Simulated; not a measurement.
# Te2Cu3S6Br2, PBE: a self-consistent calculation at fixed positions

Program: an electronic-structure code (development build), plane waves with its own PAW datasets. The cell is a known structure type with other elements put in, then strained and with its atoms displaced. It was generated, and needn't be a real material.

## Input

Lengths are in Å, energies in eV and positions fractional. Keys for the starting density, mixing and convergence are left out.

```yaml
crystal:
  lattice:
    - [-9.098046, -0.008443, -0.012903]
    - [-1.541302, -3.529597, 4.908957]
    - [-1.534838, 3.491434, 4.884039]
  atoms:
    - { symbol: Te, position: [0.769626, 0.660724, 0.669305] }
    - { symbol: Te, position: [0.246065, 0.339524, 0.351607] }
    - { symbol: Cu, position: [0.633856, 0.081868, 0.088187] }
    - { symbol: Cu, position: [0.342295, 0.933484, 0.907621] }
    - { symbol: S, position: [0.648158, 0.372525, 0.789303] }
    - { symbol: S, position: [0.36716, 0.22993, 0.6004] }
    - { symbol: S, position: [0.370265, 0.606794, 0.223067] }
    - { symbol: S, position: [0.638803, 0.764375, 0.373017] }
    - { symbol: Cu, position: [0.493083, 0.513327, 0.498948] }
    - { symbol: S, position: [0.38442, 0.143125, 0.152151] }
    - { symbol: S, position: [0.61833, 0.859364, 0.85628] }
    - { symbol: Br, position: [0.856386, 0.202201, 0.223689] }
    - { symbol: Br, position: [0.14299, 0.797624, 0.78314] }
kpoints:
  mp_grid: { grid: [2, 3, 3], shift: [0.0, 0.0, 0.5] }
magnetization:
  spin_polarized: false
scf:
  occupations: { method: fermi_dirac }
  lower_state_search: "off"
hamiltonian:
  pseudopotentials: { kind: paw }
  xc: pbe
basis:
  ecutwfc: 420
```

## Result

- Free energy: -44805.3029 eV per cell, -3446.5618 eV per atom (its zero depends on the PAW datasets)
- Energy extrapolated to zero smearing: -44805.2370 eV per cell
- Valence electrons: 139
- k-points at the start of the run: 10
- Spin: not polarised

Electrons near each atom are the smooth valence density's integral over a sphere (radii in Å: Te 1.40, Cu 1.40, S 1.32, Br 1.40). The spheres may overlap, only waves up to 11 Å⁻¹ are summed, and the values aren't ionic charges.

| Atom | Electrons |
|---|---|
| Te 1 | 14.74 |
| Te 2 | 15.33 |
| Cu 3 | 19.16 |
| Cu 4 | 18.75 |
| S 5 | 5.77 |
| S 6 | 6.18 |
| S 7 | 5.91 |
| S 8 | 5.75 |
| Cu 9 | 19.16 |
| S 10 | 5.87 |
| S 11 | 5.77 |
| Br 12 | 5.96 |
| Br 13 | 6.01 |

Long-wave Fourier components of the smooth valence density, as its integral over the cell times exp(-iG·r), in electrons:

| h k l | d, Å | Re | Im |
|---|---|---|---|
| 1 0 0 | 8.684 | -52.5 | -1.92 |
| 0 1 0 | 5.726 | 2.84 | -0.55 |
| 0 0 1 | 5.688 | 0.16 | 0.29 |
| 1 1 0 | 5.216 | -9.50 | 0.50 |
| 1 0 1 | 5.188 | -6.80 | 4.65 |
| 1 1 1 | 4.944 | 16.5 | -1.14 |
| 0 1 1 | 4.899 | 21.7 | -0.29 |
| 1 -1 0 | 4.439 | 6.61 | -2.68 |
| 1 0 -1 | 4.419 | 4.41 | -1.21 |
| 2 0 0 | 4.342 | -19.2 | 2.68 |
| 2 1 1 | 3.873 | -3.49 | -5.63 |
| 1 -1 -1 | 3.808 | -82.7 | -4.29 |
| 2 1 0 | 3.792 | -11.7 | -3.09 |
| 2 0 1 | 3.782 | -13.5 | -8.35 |

This state isn't known to be the ground state.
